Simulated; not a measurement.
# DyP, r2SCAN: a self-consistent calculation at fixed positions

Program: an electronic-structure code (development build), plane waves with its own PAW datasets. The cell is a known structure type with other elements put in, then strained and with its atoms displaced. It was generated, and needn't be a real material.

## Input

Lengths are in Å, energies in eV and positions fractional. Keys for the starting density, mixing and convergence are left out.

```yaml
crystal:
  lattice:
    - [-0.030808, 2.829439, 2.940137]
    - [2.803523, -0.0434, 2.952729]
    - [2.772465, 2.810973, -0.012342]
  atoms:
    - { symbol: Dy, position: [0.967157, 0.047548, 0.936696] }
    - { symbol: P, position: [0.537057, 0.45416, 0.493731] }
kpoints:
  mp_grid: { grid: [5, 5, 6], shift: [0.0, 0.5, 0.5] }
magnetization:
  spin_polarized: true
scf:
  occupations: { method: methfessel_paxton, width: 0.0113 }
hamiltonian:
  pseudopotentials: { kind: paw }
  xc: r2scan
basis:
  ecutwfc: 500
```

## Result

- Free energy: -11380.4503 eV per cell, -5690.2252 eV per atom (its zero depends on the PAW datasets)
- Energy extrapolated to zero smearing: -11380.4503 eV per cell
- Valence electrons: 25
- k-points at the start of the run: 75
- Spin: collinear
- Total spin moment of the cell: about 5.0 μB

Electrons near each atom are the smooth valence density's integral over a sphere (radii in Å: Dy 1.40, P 1.39). The spheres may overlap, only waves up to 11 Å⁻¹ are summed, and the values aren't ionic charges. The spin moments are the program's own, from other spheres that don't overlap.

| Atom | Electrons | Spin moment, μB |
|---|---|---|
| Dy 1 | 17.77 | 4.92 |
| P 2 | 4.72 | -0.02 |

Long-wave Fourier components of the smooth valence density, as the integral over the cell of the density times exp(-iG·r), in electrons:

| h k l | d, Å | Re | Im |
|---|---|---|---|
| 0 1 0 | 3.341 | 10.6 | -4.67 |
| 1 0 0 | 3.322 | 10.9 | 3.31 |
| 0 0 1 | 3.291 | 10.0 | 5.09 |
| 1 1 1 | 3.273 | 10.4 | 3.79 |
| 1 1 0 | 2.953 | 14.2 | -1.03 |
| 1 0 1 | 2.841 | 11.4 | 6.43 |
| 0 1 1 | 2.803 | 13.3 | 1.70 |
| 0 1 -1 | 2.056 | 7.12 | -5.56 |
| 2 1 1 | 2.038 | 7.93 | 4.20 |
| 1 0 -1 | 2.033 | 8.87 | -1.75 |
| 1 2 1 | 2.033 | 9.04 | 0.18 |
| 1 -1 0 | 2.018 | 7.79 | 4.01 |
| 1 1 2 | 1.974 | 6.60 | 5.43 |
| 1 2 0 | 1.773 | 6.78 | -2.82 |

This state isn't known to be the ground state. An open f shell has many self-consistent states, and a run often ends in a higher one.
